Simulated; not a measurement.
# F2La2Te2, PBE: a self-consistent calculation at fixed positions

Program: an electronic-structure code (development build), plane waves with its own PAW datasets. The cell is a known structure type with other elements put in, then strained and with its atoms displaced. It was generated, and needn't be a real material.

## Input

Lengths are in Å, energies in eV and positions fractional. Keys for the starting density, mixing and convergence are left out.

```yaml
crystal:
  lattice:
    - [4.430765, -0.015809, 0.057161]
    - [-0.015809, 4.361933, -0.06003]
    - [0.098618, -0.103568, 7.592867]
  atoms:
    - { symbol: F, position: [0.813332, 0.221569, 0.983147] }
    - { symbol: F, position: [0.217446, 0.778553, 0.99043] }
    - { symbol: La, position: [0.202255, 0.266157, 0.198048] }
    - { symbol: La, position: [0.757967, 0.664055, 0.786043] }
    - { symbol: Te, position: [0.277154, 0.285887, 0.671154] }
    - { symbol: Te, position: [0.761537, 0.721948, 0.346788] }
kpoints:
  mp_grid: { grid: [4, 4, 3], shift: [0.0, 0.0, 0.5] }
magnetization:
  spin_polarized: false
scf:
  occupations: { method: fermi_dirac }
  lower_state_search: "off"
hamiltonian:
  pseudopotentials: { kind: paw }
  xc: pbe
basis:
  ecutwfc: 420
```

## Result

- Free energy: -28086.2290 eV per cell, -4681.0382 eV per atom (its zero depends on the PAW datasets)
- Energy extrapolated to zero smearing: -28086.2289 eV per cell
- Valence electrons: 68
- k-points at the start of the run: 26
- Spin: not polarised

Electrons near each atom are the smooth valence density's integral over a sphere (radii in Å: F 0.96, La 1.40, Te 1.40). The spheres may overlap, only waves up to 11 Å⁻¹ are summed, and the values aren't ionic charges.

| Atom | Electrons |
|---|---|
| F 1 | 6.70 |
| F 2 | 6.68 |
| La 3 | 8.12 |
| La 4 | 8.21 |
| Te 5 | 14.33 |
| Te 6 | 14.25 |

Long-wave Fourier components of the smooth valence density, as its integral over the cell times exp(-iG·r), in electrons:

| h k l | d, Å | Re | Im |
|---|---|---|---|
| 0 0 1 | 7.589 | 3.06 | 2.26 |
| 1 0 0 | 4.430 | 4.82 | 0.06 |
| 0 1 0 | 4.361 | -6.65 | -0.72 |
| 1 0 1 | 3.869 | 13.1 | -5.44 |
| 0 1 -1 | 3.826 | -5.58 | 0.94 |
| 0 0 2 | 3.794 | -7.74 | 2.19 |
| 1 0 -1 | 3.783 | -3.83 | 1.38 |
| 0 1 1 | 3.737 | 12.9 | -4.42 |
| 1 -1 0 | 3.118 | 16.7 | -1.63 |
| 1 1 0 | 3.097 | -15.3 | -1.14 |
| 1 -1 1 | 2.923 | -16.2 | 1.76 |
| 1 0 2 | 2.919 | -17.7 | 2.76 |
| 0 1 -2 | 2.902 | 24.9 | 2.01 |
| 1 1 -1 | 2.869 | 20.5 | -3.97 |

This state isn't known to be the ground state.
